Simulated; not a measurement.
# Y2As2O8, r2SCAN: a self-consistent calculation at fixed positions

Program: an electronic-structure code (development build), plane waves with its own PAW datasets. The cell is strained, with displaced atoms. It was generated, and needn't be a real material.

## Input

Lengths are in Å, energies in eV and positions fractional. Keys for the starting density, mixing and convergence are left out.

```yaml
crystal:
  lattice:
    - [-3.508933, 3.512778, 3.124788]
    - [3.576122, -3.490652, 3.174316]
    - [3.484289, 3.466009, -3.100471]
  atoms:
    - { symbol: "Y", position: [0.987842, 0.994726, 0.014981] }
    - { symbol: "Y", position: [0.761744, 0.235025, 0.490912] }
    - { symbol: As, position: [0.499938, 0.482001, 0.010366] }
    - { symbol: As, position: [0.245168, 0.755029, 0.504803] }
    - { symbol: O, position: [0.50791, 0.311982, 0.186859] }
    - { symbol: O, position: [0.027118, 0.354278, 0.313886] }
    - { symbol: O, position: [0.16734, 0.336222, 0.84376] }
    - { symbol: O, position: [0.043754, 0.731053, 0.677538] }
    - { symbol: O, position: [0.294976, 0.954615, 0.333221] }
    - { symbol: O, position: [0.729867, 0.526567, 0.81883] }
    - { symbol: O, position: [0.665872, 0.954233, 0.698259] }
    - { symbol: O, position: [0.687197, 0.873596, 0.180562] }
kpoints:
  mp_grid: { grid: [4, 4, 4], shift: [0.0, 0.0, 0.5] }
magnetization:
  spin_polarized: false
scf:
  occupations: { method: fermi_dirac }
  lower_state_search: "off"
hamiltonian:
  pseudopotentials: { kind: paw }
  xc: r2scan
basis:
  ecutwfc: 500
```

## Result

- Free energy: -22003.8343 eV per cell, -1833.6529 eV per atom (its zero depends on the PAW datasets)
- Energy extrapolated to zero smearing: -22003.8343 eV per cell
- Valence electrons: 100
- k-points at the start of the run: 32
- Spin: not polarised

Electrons near each atom are the smooth valence density's integral over a sphere (radii in Å: Y 1.40, As 1.40, O 0.95). The spheres may overlap, only waves up to 11 Å⁻¹ are summed, and the values aren't ionic charges.

| Atom | Electrons |
|---|---|
| Y 1 | 9.15 |
| Y 2 | 9.22 |
| As 3 | 16.40 |
| As 4 | 15.26 |
| O 5 | 5.90 |
| O 6 | 5.75 |
| O 7 | 5.95 |
| O 8 | 5.75 |
| O 9 | 5.80 |
| O 10 | 5.67 |
| O 11 | 5.70 |
| O 12 | 5.78 |

Long-wave Fourier components of the smooth valence density, as the integral over the cell of the density times exp(-iG·r), in electrons:

| h k l | d, Å | Re | Im |
|---|---|---|---|
| 1 -1 0 | 4.981 | -0.65 | -0.52 |
| 0 0 1 | 4.945 | 0.73 | -1.74 |
| 0 1 0 | 4.750 | -3.22 | 2.59 |
| 1 0 0 | 4.692 | -2.74 | -0.71 |
| 0 1 -1 | 4.659 | -3.27 | -4.16 |
| 1 0 -1 | 4.651 | -6.07 | 1.98 |
| 1 -1 -1 | 3.530 | 39.7 | -0.33 |
| 1 -1 1 | 3.489 | 40.5 | 0.46 |
| 1 1 -1 | 3.149 | 2.62 | 5.17 |
| 1 -2 0 | 2.841 | -14.0 | 14.7 |
| 0 1 1 | 2.836 | -16.0 | -13.5 |
| 1 0 1 | 2.813 | -11.8 | 13.6 |
| 1 -2 1 | 2.811 | -10.1 | -8.93 |
| 2 -1 -1 | 2.806 | -10.8 | -12.1 |

This state isn't known to be the ground state.
